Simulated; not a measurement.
# Sr2Fe2F6, a composed functional: a self-consistent calculation at fixed positions

Program: an electronic-structure code (development build), plane waves with its own PAW datasets. The cell is a known structure type with other elements put in, at an estimated volume. It was generated, and needn't be a real material.

## Input

Lengths are in Å, energies in eV and positions fractional. Keys for the starting density, mixing and convergence are left out.

```yaml
crystal:
  lattice:
    - [3.305421, 0.0, 0.0]
    - [1.65271, -5.377127, 0.0]
    - [0.0, 0.0, -7.857346]
  atoms:
    - { symbol: Sr, position: [0.7457, 0.5086, 0.75] }
    - { symbol: Sr, position: [0.2543, 0.4914, 0.25] }
    - { symbol: Fe, position: [0.0, 0.0, 0.0] }
    - { symbol: Fe, position: [0.0, 0.0, 0.5] }
    - { symbol: F, position: [0.0842, 0.8316, 0.75] }
    - { symbol: F, position: [0.9158, 0.1684, 0.25] }
    - { symbol: F, position: [0.6278, 0.7444, 0.0563] }
    - { symbol: F, position: [0.3722, 0.2556, 0.5563] }
    - { symbol: F, position: [0.3722, 0.2556, 0.9437] }
    - { symbol: F, position: [0.6278, 0.7444, 0.4437] }
kpoints:
  mp_grid: { grid: [4, 2, 2], shift: [0, 0, 0] }
magnetization:
  spin_polarized: false
scf:
  occupations: { method: fermi_dirac, width: 0.0183 }
hamiltonian:
  pseudopotentials: { kind: paw }
  xc:
    exchange: hjs_pbesol
    correlation: pbesol
    exx: { coeff: 0.214, omega: 0.235 }
basis:
  ecutwfc: 420
```

## Result

The hybrid ran on the mesh above. Its free energy and density were then corrected to a 6×4×3 mesh, by adding the change that a PBEsol run showed between the two meshes.

- Free energy: -20741.5433 eV per cell, -2074.1543 eV per atom (its zero depends on the PAW datasets)
- Valence electrons: 94
- k-points at the start of the run: 12
- Spin: not polarised

Electrons near each atom are the smooth valence density's integral over a sphere (radii in Å: Sr 1.40, Fe 1.40, F 0.96). The spheres may overlap, only waves up to 11 Å⁻¹ are summed, and the values aren't ionic charges.

| Atom | Electrons |
|---|---|
| Sr 1 | 8.05 |
| Sr 2 | 8.05 |
| Fe 3 | 15.34 |
| Fe 4 | 15.34 |
| F 5 | 6.74 |
| F 6 | 6.74 |
| F 7 | 6.71 |
| F 8 | 6.71 |
| F 9 | 6.71 |
| F 10 | 6.71 |

Long-wave Fourier components of the smooth valence density, as its integral over the cell times exp(-iG·r), in electrons:

| h k l | d, Å | Re | Im |
|---|---|---|---|
| 0 1 0 | 5.377 | 19.1 | 0.00 |
| 0 1 1 | 4.438 | -2.91 | 0.00 |
| 0 1 -1 | 4.438 | 2.91 | 0.00 |
| 0 0 2 | 3.929 | 20.3 | 0.00 |
| 0 1 2 | 3.172 | 27.3 | 0.00 |
| 0 1 -2 | 3.172 | 27.3 | 0.00 |
| 1 0 0 | 3.159 | 17.4 | 0.00 |
| 1 1 0 | 3.159 | 17.4 | 0.00 |
| 1 0 1 | 2.931 | 1.85 | 0.00 |
| 1 0 -1 | 2.931 | -1.85 | 0.00 |
| 1 1 1 | 2.931 | -1.86 | 0.00 |
| 1 1 -1 | 2.931 | 1.86 | 0.00 |
| 0 2 0 | 2.689 | 3.49 | 0.00 |
| 0 2 1 | 2.544 | -8.04 | 0.00 |

This state isn't known to be the ground state.
